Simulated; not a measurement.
# La4Sb4Au4, r2SCAN: a self-consistent calculation at fixed positions

Program: an electronic-structure code (development build), plane waves with its own PAW datasets. The cell is strained, with displaced atoms. It was generated, and needn't be a real material.

## Input

Lengths are in Å, energies in eV and positions fractional. Keys for the starting density, mixing and convergence are left out.

```yaml
crystal:
  lattice:
    - [2.337635, 4.097426, -0.028152]
    - [-2.210909, 4.024254, -0.051756]
    - [0.085654, -0.167411, 16.492665]
  atoms:
    - { symbol: La, position: [0.986133, 0.00022, 0.9977] }
    - { symbol: La, position: [0.998529, 0.995939, 0.498405] }
    - { symbol: Sb, position: [0.31103, 0.345849, 0.11752] }
    - { symbol: Sb, position: [0.666187, 0.658363, 0.60935] }
    - { symbol: Sb, position: [0.346065, 0.330247, 0.389154] }
    - { symbol: Sb, position: [0.657301, 0.671544, 0.887771] }
    - { symbol: Au, position: [0.337867, 0.333035, 0.657909] }
    - { symbol: Au, position: [0.659082, 0.656923, 0.154736] }
    - { symbol: Au, position: [0.33557, 0.327708, 0.840874] }
    - { symbol: Au, position: [0.682611, 0.662009, 0.341659] }
    - { symbol: La, position: [0.019609, 0.987735, 0.248864] }
    - { symbol: La, position: [0.008263, 0.982929, 0.74656] }
kpoints:
  mp_grid: { grid: [5, 5, 2], shift: [0.5, 0.0, 0.0] }
magnetization:
  spin_polarized: false
scf:
  occupations: { method: fermi_dirac, width: 0.0169 }
  lower_state_search: "off"
hamiltonian:
  pseudopotentials: { kind: paw }
  xc: r2scan
basis:
  ecutwfc: 500
```

## Result

- Free energy: -103722.0003 eV per cell, -8643.5000 eV per atom (its zero depends on the PAW datasets)
- Energy extrapolated to zero smearing: -103722.0002 eV per cell
- Valence electrons: 180
- k-points at the start of the run: 26
- Spin: not polarised

Electrons near each atom are the smooth valence density's integral over a sphere (radii in Å: La 1.40, Sb 1.40, Au 1.40). The spheres may overlap, only waves up to 11 Å⁻¹ are summed, and the values aren't ionic charges.

| Atom | Electrons |
|---|---|
| La 1 | 8.17 |
| La 2 | 8.20 |
| Sb 3 | 13.30 |
| Sb 4 | 13.29 |
| Sb 5 | 13.29 |
| Sb 6 | 13.29 |
| Au 7 | 18.02 |
| Au 8 | 18.03 |
| Au 9 | 18.00 |
| Au 10 | 18.01 |
| La 11 | 8.25 |
| La 12 | 8.25 |

Long-wave Fourier components of the smooth valence density, as its integral over the cell times exp(-iG·r), in electrons:

| h k l | d, Å | Re | Im |
|---|---|---|---|
| 0 0 1 | 16.489 | -0.50 | -0.18 |
| 0 0 2 | 8.245 | -19.6 | -0.57 |
| 0 0 3 | 5.497 | -1.42 | -0.21 |
| 0 0 4 | 4.122 | -57.0 | 1.13 |
| 1 1 0 | 4.059 | -25.6 | 0.16 |
| 1 0 0 | 4.022 | -26.9 | -0.42 |
| 1 1 -1 | 3.960 | 17.4 | -1.69 |
| 1 1 1 | 3.923 | -17.6 | -1.20 |
| 0 1 0 | 3.914 | -28.5 | 0.50 |
| 1 0 -1 | 3.908 | -16.3 | 0.89 |
| 1 0 1 | 3.907 | 16.8 | -2.49 |
| 0 1 -1 | 3.825 | -16.6 | -0.82 |
| 0 1 1 | 3.792 | 16.5 | 2.38 |
| 1 1 -2 | 3.671 | 9.05 | 0.79 |

This state isn't known to be the ground state.
